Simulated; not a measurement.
# Pb2Pt4O8, r2SCAN: a self-consistent calculation at fixed positions

Program: an electronic-structure code (development build), plane waves with its own PAW datasets. The cell is a known structure type with other elements put in, at an estimated volume, with no exact symmetry. It was generated, and needn't be a real material.

## Input

Lengths are in Å, energies in eV and positions fractional. Keys for the starting density, mixing and convergence are left out.

```yaml
crystal:
  lattice:
    - [6.14864303, -0.00654041, -0.00029747]
    - [-2.85743196, 6.08295052, 0.00148636]
    - [-1.79694981, -1.62430715, 5.05991695]
  atoms:
    - { symbol: Pb, position: [0.767664, 0.856088, 0.136614] }
    - { symbol: Pb, position: [0.229943, 0.129207, 0.850236] }
    - { symbol: Pt, position: [0.028149, 0.526457, 0.467008] }
    - { symbol: Pt, position: [0.507746, 0.998657, 0.495609] }
    - { symbol: Pt, position: [0.940625, 0.477204, 0.948837] }
    - { symbol: Pt, position: [0.503013, 0.489354, 0.543359] }
    - { symbol: O, position: [0.630287, 0.307997, 0.369379] }
    - { symbol: O, position: [0.415193, 0.710024, 0.690751] }
    - { symbol: O, position: [0.355691, 0.506242, 0.121875] }
    - { symbol: O, position: [0.672586, 0.487656, 0.883394] }
    - { symbol: O, position: [0.169342, 0.870988, 0.176207] }
    - { symbol: O, position: [0.808285, 0.158809, 0.86728] }
    - { symbol: O, position: [0.152046, 0.287604, 0.478637] }
    - { symbol: O, position: [0.854013, 0.707611, 0.512036] }
kpoints:
  mp_grid: { grid: [4, 3, 4], shift: [0.0, 0.0, 0.0] }
magnetization:
  spin_polarized: false
scf:
  occupations: { method: cold, width: 0.2272 }
  lower_state_search: "off"
hamiltonian:
  pseudopotentials: { kind: paw }
  xc: r2scan
basis:
  ecutwfc: 500
```

## Result

- Free energy: -78521.6706 eV per cell, -5608.6908 eV per atom (its zero depends on the PAW datasets)
- Energy extrapolated to zero smearing: -78521.6717 eV per cell
- Valence electrons: 148
- k-points at the start of the run: 26
- Spin: not polarised

Electrons near each atom are the smooth valence density's integral over a sphere (radii in Å: Pb 1.40, Pt 1.40, O 0.95). The spheres may overlap, only waves up to 11 Å⁻¹ are summed, and the values aren't ionic charges.

| Atom | Electrons |
|---|---|
| Pb 1 | 11.86 |
| Pb 2 | 11.79 |
| Pt 3 | 17.28 |
| Pt 4 | 16.97 |
| Pt 5 | 18.10 |
| Pt 6 | 17.77 |
| O 7 | 5.65 |
| O 8 | 5.72 |
| O 9 | 5.55 |
| O 10 | 6.20 |
| O 11 | 5.62 |
| O 12 | 5.71 |
| O 13 | 5.75 |
| O 14 | 5.68 |

Long-wave Fourier components of the smooth valence density, as the integral over the cell of the density times exp(-iG·r), in electrons:

| h k l | d, Å | Re | Im |
|---|---|---|---|
| 0 1 0 | 5.789 | -25.8 | -0.51 |
| 1 -1 0 | 5.342 | -8.02 | -5.59 |
| 0 0 1 | 5.060 | -18.4 | 5.27 |
| 1 0 0 | 5.058 | -1.84 | 5.55 |
| 1 0 -1 | 4.682 | 19.9 | 11.1 |
| 0 1 -1 | 4.563 | -3.00 | 3.08 |
| 1 -1 -1 | 4.002 | 6.48 | -2.02 |
| 1 -1 1 | 3.415 | 7.40 | 0.18 |
| 1 1 -1 | 3.362 | -10.7 | -12.4 |
| 0 1 1 | 3.337 | 15.3 | -6.68 |
| 1 -2 0 | 3.321 | 3.60 | 2.25 |
| 1 1 0 | 3.118 | -17.6 | -3.26 |
| 1 0 1 | 3.006 | 20.0 | 2.18 |
| 2 -1 -1 | 2.971 | -28.0 | -5.23 |

This state isn't known to be the ground state.
